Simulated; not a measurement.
# Cu3VSe4, PBE with spin-orbit coupling: a self-consistent calculation at fixed positions

Program: an electronic-structure code (development build), plane waves with its own PAW datasets. The cell matches entry 8101225 of the Crystallography Open Database, at 1.037 times its volume per atom.

## Input

Lengths are in Å, energies in eV and positions fractional. Keys for the starting density, mixing and convergence are left out.

```yaml
crystal:
  lattice:
    - [5.631313, 0.0, 0.0]
    - [0.0, 5.631313, 0.0]
    - [0.0, 0.0, 5.631313]
  atoms:
    - { symbol: Cu, position: [0.0, 0.5, 0.5] }
    - { symbol: Cu, position: [0.5, 0.0, 0.5] }
    - { symbol: Cu, position: [0.5, 0.5, 0.0] }
    - { symbol: V, position: [0.5, 0.5, 0.5] }
    - { symbol: Se, position: [0.2554, 0.2554, 0.2554] }
    - { symbol: Se, position: [0.2554, 0.7446, 0.7446] }
    - { symbol: Se, position: [0.7446, 0.7446, 0.2554] }
    - { symbol: Se, position: [0.7446, 0.2554, 0.7446] }
kpoints:
  mp_grid: { grid: [3, 3, 3], shift: [0.0, 0.0, 0.0] }
magnetization:
  noncollinear: true
  spin_orbit: true
scf:
  occupations: { method: fermi_dirac }
hamiltonian:
  pseudopotentials: { kind: paw_fr }
  xc: pbe
basis:
  ecutwfc: 420
```

## Result

- Free energy: -44670.0269 eV per cell, -5583.7534 eV per atom (its zero depends on the PAW datasets)
- Energy extrapolated to zero smearing: -44670.0247 eV per cell
- Valence electrons: 134
- k-points at the start of the run: 4
- Spin: spinor wavefunctions, with every site's spin moment under 0.01 μB

Electrons near each atom are the smooth valence density's integral over a sphere (radii in Å: Cu 1.40, V 1.40, Se 1.40). The spheres may overlap, only waves up to 11 Å⁻¹ are summed, and the values aren't ionic charges.

| Atom | Electrons |
|---|---|
| Cu 1 | 18.63 |
| Cu 2 | 18.63 |
| Cu 3 | 18.63 |
| V 4 | 12.44 |
| Se 5 | 15.12 |
| Se 6 | 15.12 |
| Se 7 | 15.12 |
| Se 8 | 15.12 |

Long-wave Fourier components of the smooth valence density, as its integral over the cell times exp(-iG·r), in electrons:

| h k l | d, Å | Re | Im |
|---|---|---|---|
| 0 0 1 | 5.631 | -30.5 | 0.00 |
| 0 1 0 | 5.631 | -30.5 | 0.00 |
| 1 0 0 | 5.631 | -30.5 | 0.00 |
| 0 1 1 | 3.982 | -6.25 | 0.00 |
| 0 1 -1 | 3.982 | -6.25 | 0.00 |
| 1 0 1 | 3.982 | -6.25 | 0.00 |
| 1 0 -1 | 3.982 | -6.25 | 0.00 |
| 1 1 0 | 3.982 | -6.25 | 0.00 |
| 1 -1 0 | 3.982 | -6.25 | 0.00 |
| 1 1 1 | 3.251 | 36.4 | 45.5 |
| 1 1 -1 | 3.251 | 36.4 | -45.5 |
| 1 -1 1 | 3.251 | 36.4 | -45.5 |
| 1 -1 -1 | 3.251 | 36.4 | 45.5 |
| 0 0 2 | 2.816 | 8.69 | 0.00 |

This state isn't known to be the ground state.
